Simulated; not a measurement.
# Mg4Sb4Eu2, r2SCAN: a self-consistent calculation at fixed positions

Program: an electronic-structure code (development build), plane waves with its own PAW datasets. The cell is strained, with displaced atoms. It was generated, and needn't be a real material.

## Input

Lengths are in Å, energies in eV and positions fractional. Keys for the starting density, mixing and convergence are left out.

```yaml
crystal:
  lattice:
    - [7.016692, 3.943649, -0.011638]
    - [-2.365647, 3.98998, -0.107889]
    - [0.079174, -0.159241, 8.097344]
  atoms:
    - { symbol: Mg, position: [0.1721, 0.498338, 0.629639] }
    - { symbol: Mg, position: [0.665596, 0.997798, 0.626071] }
    - { symbol: Mg, position: [0.335201, 0.01165, 0.368053] }
    - { symbol: Mg, position: [0.835117, 0.5068, 0.379964] }
    - { symbol: Sb, position: [0.333802, 0.992206, 0.747016] }
    - { symbol: Sb, position: [0.842837, 0.509364, 0.740973] }
    - { symbol: Sb, position: [0.166266, 0.482262, 0.257171] }
    - { symbol: Sb, position: [0.673533, 0.985826, 0.243373] }
    - { symbol: Eu, position: [0.006699, 0.010836, 0.001799] }
    - { symbol: Eu, position: [0.499866, 0.490938, 0.990129] }
kpoints:
  mp_grid: { grid: [3, 4, 3], shift: [0.0, 0.0, 0.5] }
magnetization:
  spin_polarized: false
scf:
  occupations: { method: fermi_dirac, width: 0.1216 }
  lower_state_search: standard
hamiltonian:
  pseudopotentials: { kind: paw }
  xc: r2scan
basis:
  ecutwfc: 500
```

## Result

- Free energy: -51255.9305 eV per cell, -5125.5931 eV per atom (its zero depends on the PAW datasets)
- Energy extrapolated to zero smearing: -51255.7005 eV per cell
- Valence electrons: 134
- k-points at the start of the run: 19
- Spin: not polarised

Electrons near each atom are the smooth valence density's integral over a sphere (radii in Å: Mg 1.40, Sb 1.40, Eu 1.40). The spheres may overlap, only waves up to 11 Å⁻¹ are summed, and the values aren't ionic charges.

| Atom | Electrons |
|---|---|
| Mg 1 | 8.87 |
| Mg 2 | 8.82 |
| Mg 3 | 8.83 |
| Mg 4 | 8.84 |
| Sb 5 | 13.29 |
| Sb 6 | 13.27 |
| Sb 7 | 13.28 |
| Sb 8 | 13.25 |
| Eu 9 | 14.68 |
| Eu 10 | 14.68 |

Long-wave Fourier components of the smooth valence density, as its integral over the cell times exp(-iG·r), in electrons:

| h k l | d, Å | Re | Im |
|---|---|---|---|
| 0 0 1 | 8.091 | 3.58 | 0.92 |
| 1 0 0 | 8.047 | 0.88 | -0.94 |
| 1 0 -1 | 5.716 | -1.29 | 0.41 |
| 1 0 1 | 5.695 | -0.24 | -1.28 |
| 0 1 0 | 4.634 | 0.00 | -0.82 |
| 0 1 -1 | 4.102 | 3.35 | 0.08 |
| 1 -1 0 | 4.057 | -11.2 | 1.00 |
| 0 0 2 | 4.045 | -21.2 | -0.41 |
| 2 0 0 | 4.023 | -13.6 | 0.54 |
| 1 1 0 | 3.976 | -17.1 | -0.51 |
| 0 1 1 | 3.945 | 0.08 | -2.70 |
| 1 -1 1 | 3.683 | 50.6 | -1.91 |
| 1 1 -1 | 3.627 | 18.1 | -2.19 |
| 1 0 -2 | 3.620 | -2.41 | 1.89 |

This state isn't known to be the ground state.
